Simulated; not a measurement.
# BrK, r2SCAN with spin-orbit coupling: a self-consistent calculation at fixed positions

Program: an electronic-structure code (development build), plane waves with its own PAW datasets. The cell is a known structure type with other elements put in, at an estimated volume. It was generated, and needn't be a real material.

## Input

Lengths are in Å, energies in eV and positions fractional. Keys for the starting density, mixing and convergence are left out.

```yaml
crystal:
  lattice:
    - [0.0, 3.227694, 3.227694]
    - [3.227694, 0.0, 3.227694]
    - [3.227694, 3.227694, 0.0]
  atoms:
    - { symbol: Br, position: [0.5, 0.5, 0.5] }
    - { symbol: K, position: [0.0, 0.0, 0.0] }
kpoints:
  mp_grid: { grid: [5, 5, 5], shift: [0.0, 0.0, 0.0] }
magnetization:
  noncollinear: true
  spin_orbit: true
scf:
  occupations: { method: fermi_dirac, width: 0.1396 }
hamiltonian:
  pseudopotentials: { kind: paw_fr }
  xc: r2scan
basis:
  ecutwfc: 500
```

## Result

- Free energy: -4335.3592 eV per cell, -2167.6796 eV per atom (its zero depends on the PAW datasets)
- Energy extrapolated to zero smearing: -4335.3592 eV per cell
- Valence electrons: 16
- k-points at the start of the run: 10
- Spin: spinor wavefunctions, with every site's spin moment under 0.01 μB

Electrons near each atom are the smooth valence density's integral over a sphere (radii in Å: Br 1.40, K 1.40). The spheres may overlap, only waves up to 11 Å⁻¹ are summed, and the values aren't ionic charges.

| Atom | Electrons |
|---|---|
| Br 1 | 6.14 |
| K 2 | 7.84 |

Long-wave Fourier components of the smooth valence density, as its integral over the cell times exp(-iG·r), in electrons:

| h k l | d, Å | Re | Im |
|---|---|---|---|
| 1 1 1 | 3.727 | 1.90 | 0.00 |
| 0 0 1 | 3.727 | 1.90 | 0.00 |
| 0 1 0 | 3.727 | 1.90 | 0.00 |
| 1 0 0 | 3.727 | 1.90 | 0.00 |
| 0 1 1 | 3.228 | 8.70 | 0.00 |
| 1 0 1 | 3.228 | 8.70 | 0.00 |
| 1 1 0 | 3.228 | 8.70 | 0.00 |
| 0 1 -1 | 2.282 | 5.05 | 0.00 |
| 1 0 -1 | 2.282 | 5.05 | 0.00 |
| 1 1 2 | 2.282 | 5.05 | 0.00 |
| 1 2 1 | 2.282 | 5.05 | 0.00 |
| 1 -1 0 | 2.282 | 5.05 | 0.00 |
| 2 1 1 | 2.282 | 5.05 | 0.00 |
| 0 1 2 | 1.946 | 2.19 | 0.00 |

This state isn't known to be the ground state.
